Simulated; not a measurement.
# Au4As4Ti4, r2SCAN with spin-orbit coupling: a self-consistent calculation at fixed positions

Program: an electronic-structure code (development build), plane waves with its own PAW datasets. The cell is a known structure type with other elements put in, at an estimated volume. It was generated, and needn't be a real material.

## Input

Lengths are in Å, energies in eV and positions fractional. Keys for the starting density, mixing and convergence are left out.

```yaml
crystal:
  lattice:
    - [5.743956, 0.0, 0.0]
    - [0.0, 5.743956, 0.0]
    - [0.0, 0.0, 5.743956]
  atoms:
    - { symbol: Au, position: [0.0001, 0.0001, 0.0001] }
    - { symbol: Au, position: [0.4999, 0.9999, 0.5001] }
    - { symbol: Au, position: [0.5001, 0.4999, 0.9999] }
    - { symbol: Au, position: [0.9999, 0.5001, 0.4999] }
    - { symbol: As, position: [0.6208, 0.6208, 0.6208] }
    - { symbol: As, position: [0.8792, 0.3792, 0.1208] }
    - { symbol: As, position: [0.1208, 0.8792, 0.3792] }
    - { symbol: As, position: [0.3792, 0.1208, 0.8792] }
    - { symbol: Ti, position: [0.3789, 0.3789, 0.3789] }
    - { symbol: Ti, position: [0.1211, 0.6211, 0.8789] }
    - { symbol: Ti, position: [0.8789, 0.1211, 0.6211] }
    - { symbol: Ti, position: [0.6211, 0.8789, 0.1211] }
kpoints:
  mp_grid: { grid: [3, 3, 3], shift: [0.5, 0.5, 0.5] }
magnetization:
  noncollinear: true
  spin_orbit: true
scf:
  occupations: { method: fermi_dirac }
hamiltonian:
  pseudopotentials: { kind: paw_fr }
  xc: r2scan
basis:
  ecutwfc: 500
```

## Result

- Free energy: -82011.0707 eV per cell, -6834.2559 eV per atom (its zero depends on the PAW datasets)
- Energy extrapolated to zero smearing: -82011.0549 eV per cell
- Valence electrons: 184
- k-points at the start of the run: 4
- Spin: spinor wavefunctions, with every site's spin moment under 0.01 μB

Electrons near each atom are the smooth valence density's integral over a sphere (radii in Å: Au 1.40, As 1.40, Ti 1.40). The spheres may overlap, only waves up to 11 Å⁻¹ are summed, and the values aren't ionic charges.

| Atom | Electrons |
|---|---|
| Au 1 | 18.68 |
| Au 2 | 18.68 |
| Au 3 | 18.68 |
| Au 4 | 18.68 |
| As 5 | 14.73 |
| As 6 | 14.73 |
| As 7 | 14.73 |
| As 8 | 14.73 |
| Ti 9 | 11.37 |
| Ti 10 | 11.37 |
| Ti 11 | 11.37 |
| Ti 12 | 11.37 |

Long-wave Fourier components of the smooth valence density, as its integral over the cell times exp(-iG·r), in electrons:

| h k l | d, Å | Re | Im |
|---|---|---|---|
| 0 1 1 | 4.062 | 0.00 | -5.83 |
| 0 1 -1 | 4.062 | 0.00 | -5.83 |
| 1 0 1 | 4.062 | 0.00 | -5.83 |
| 1 0 -1 | 4.062 | 0.00 | 5.83 |
| 1 1 0 | 4.062 | 0.00 | -5.83 |
| 1 -1 0 | 4.062 | 0.00 | -5.83 |
| 1 1 1 | 3.316 | 22.3 | -3.84 |
| 1 1 -1 | 3.316 | 22.3 | 3.84 |
| 1 -1 1 | 3.316 | 22.3 | 3.84 |
| 1 -1 -1 | 3.316 | 22.3 | -3.84 |
| 0 0 2 | 2.872 | 48.7 | 0.00 |
| 0 2 0 | 2.872 | 48.7 | 0.00 |
| 2 0 0 | 2.872 | 48.7 | 0.00 |
| 0 1 2 | 2.569 | 0.00 | 7.93 |

This state isn't known to be the ground state.
